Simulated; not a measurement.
# HfCl6Cs2, LDA: a self-consistent calculation at fixed positions

Program: an electronic-structure code (development build), plane waves with its own PAW datasets. The cell is a known structure type with other elements put in, at an estimated volume. It was generated, and needn't be a real material. It carries a charge of -1 e.

## Input

Lengths are in Å, energies in eV and positions fractional. Keys for the starting density, mixing and convergence are left out.

```yaml
crystal:
  lattice:
    - [7.279412, 0.0, 0.0]
    - [-3.639706, 6.304156, 0.0]
    - [0.0, 0.0, 5.714113]
  atoms:
    - { symbol: Hf, position: [0.0, 0.0, 0.0] }
    - { symbol: Cl, position: [0.167, 0.833, 0.206] }
    - { symbol: Cl, position: [0.167, 0.334, 0.206] }
    - { symbol: Cl, position: [0.666, 0.833, 0.206] }
    - { symbol: Cl, position: [0.833, 0.167, 0.794] }
    - { symbol: Cl, position: [0.334, 0.167, 0.794] }
    - { symbol: Cl, position: [0.833, 0.666, 0.794] }
    - { symbol: Cs, position: [0.3333, 0.6667, 0.691] }
    - { symbol: Cs, position: [0.6667, 0.3333, 0.309] }
kpoints:
  mp_grid: { grid: [3, 3, 3], shift: [0.0, 0.0, 0.0] }
magnetization:
  spin_polarized: false
scf:
  occupations: { method: gaussian, width: 0.0101 }
  lower_state_search: "off"
hamiltonian:
  pseudopotentials: { kind: paw }
  xc: lda
total_charge: -1
basis:
  ecutwfc: 420
```

## Result

- Free energy: -32761.2334 eV per cell, -3640.1370 eV per atom (its zero depends on the PAW datasets)
- Energy extrapolated to zero smearing: -32761.2321 eV per cell
- Valence electrons: 87
- k-points at the start of the run: 10
- Spin: not polarised

Electrons near each atom are the smooth valence density's integral over a sphere (radii in Å: Hf 1.40, Cl 1.28, Cs 1.40). The spheres may overlap, only waves up to 11 Å⁻¹ are summed, and the values aren't ionic charges.

| Atom | Electrons |
|---|---|
| Hf 1 | 24.36 |
| Cl 2 | 6.28 |
| Cl 3 | 6.28 |
| Cl 4 | 6.28 |
| Cl 5 | 6.28 |
| Cl 6 | 6.28 |
| Cl 7 | 6.28 |
| Cs 8 | 6.69 |
| Cs 9 | 6.69 |

Long-wave Fourier components of the smooth valence density, as the integral over the cell of the density times exp(-iG·r), in electrons:

| h k l | d, Å | Re | Im |
|---|---|---|---|
| 0 1 0 | 6.304 | 22.5 | 0.00 |
| 1 0 0 | 6.304 | 22.5 | 0.00 |
| 1 -1 0 | 6.304 | 22.5 | 0.00 |
| 0 0 1 | 5.714 | 27.7 | 0.00 |
| 0 1 1 | 4.234 | 24.2 | 0.00 |
| 0 1 -1 | 4.234 | 23.4 | 0.00 |
| 1 0 1 | 4.234 | 23.4 | 0.00 |
| 1 0 -1 | 4.234 | 24.2 | 0.00 |
| 1 -1 1 | 4.234 | 24.2 | 0.00 |
| 1 -1 -1 | 4.234 | 23.4 | 0.00 |
| 1 1 0 | 3.640 | 18.8 | 0.00 |
| 2 -1 0 | 3.640 | 18.7 | 0.00 |
| 1 -2 0 | 3.640 | 18.7 | 0.00 |
| 0 2 0 | 3.152 | 3.32 | 0.00 |

This state isn't known to be the ground state.
